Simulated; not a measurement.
# SiC2GeH4, PBE: a self-consistent calculation at fixed positions

Program: an electronic-structure code (development build), plane waves with its own PAW datasets. The system is an isolated atom, molecule or cluster in a periodic box.

## Input

Lengths are in Å, energies in eV and positions fractional. Keys for the starting density, mixing and convergence are left out.

```yaml
crystal:
  lattice:
    - [10.952729, 0.0, 0.0]
    - [0.0, 11.295233, 0.0]
    - [0.0, 0.0, 11.740941]
  atoms:
    - { symbol: Si, position: [0.497812639, 0.5059766, 0.471720736] }
    - { symbol: C, position: [0.595603725, 0.400457826, 0.547875883] }
    - { symbol: C, position: [0.544823415, 0.370059584, 0.649707232] }
    - { symbol: Ge, position: [0.398564522, 0.603230833, 0.378983653] }
    - { symbol: H, position: [0.6792056, 0.394626993, 0.530536293] }
    - { symbol: H, position: [0.610239604, 0.31106699, 0.700741678] }
    - { symbol: H, position: [0.457148744, 0.376824222, 0.669574598] }
    - { symbol: H, position: [0.3207944, 0.68893301, 0.299258322] }
kpoints:
  mp_grid: { grid: [1, 1, 1], shift: [0.0, 0.0, 0.0] }
magnetization:
  spin_polarized: false
scf:
  occupations: { method: gaussian, width: 0.0537 }
  lower_state_search: "off"
hamiltonian:
  pseudopotentials: { kind: paw }
  xc: pbe
basis:
  ecutwfc: 420
```

## Result

- Free energy: -5489.3858 eV per cell, -686.1732 eV per atom (its zero depends on the PAW datasets)
- Energy extrapolated to zero smearing: -5489.3858 eV per cell
- Valence electrons: 30
- k-points at the start of the run: 1
- Spin: not polarised

Electrons near each atom are the smooth valence density's integral over a sphere (radii in Å: Si 1.40, C 1.06, Ge 1.40, H 0.66). The spheres may overlap, only waves up to 11 Å⁻¹ are summed, and the values aren't ionic charges.

| Atom | Electrons |
|---|---|
| Si 1 | 3.99 |
| C 2 | 4.57 |
| C 3 | 4.54 |
| Ge 4 | 13.29 |
| H 5 | 1.08 |
| H 6 | 0.80 |
| H 7 | 1.00 |
| H 8 | 0.60 |

Long-wave Fourier components of the smooth valence density, as its integral over the cell times exp(-iG·r), in electrons:

| h k l | d, Å | Re | Im |
|---|---|---|---|
| 0 0 1 | 11.741 | -21.5 | -4.81 |
| 0 1 0 | 11.295 | -22.4 | 2.09 |
| 1 0 0 | 10.953 | -23.9 | -4.54 |
| 0 1 1 | 8.140 | 27.0 | 2.81 |
| 0 1 -1 | 8.140 | 6.02 | -5.66 |
| 1 0 1 | 8.009 | 9.09 | 5.58 |
| 1 0 -1 | 8.009 | 25.2 | -0.45 |
| 1 1 0 | 7.863 | 26.2 | 2.51 |
| 1 -1 0 | 7.863 | 9.80 | 4.55 |
| 1 1 1 | 6.533 | -21.5 | -6.43 |
| 1 1 -1 | 6.533 | -16.3 | 4.21 |
| 1 -1 1 | 6.533 | 6.26 | -3.50 |
| 1 -1 -1 | 6.533 | -21.6 | -2.40 |
| 0 0 2 | 5.870 | 4.10 | 7.17 |

This state isn't known to be the ground state.
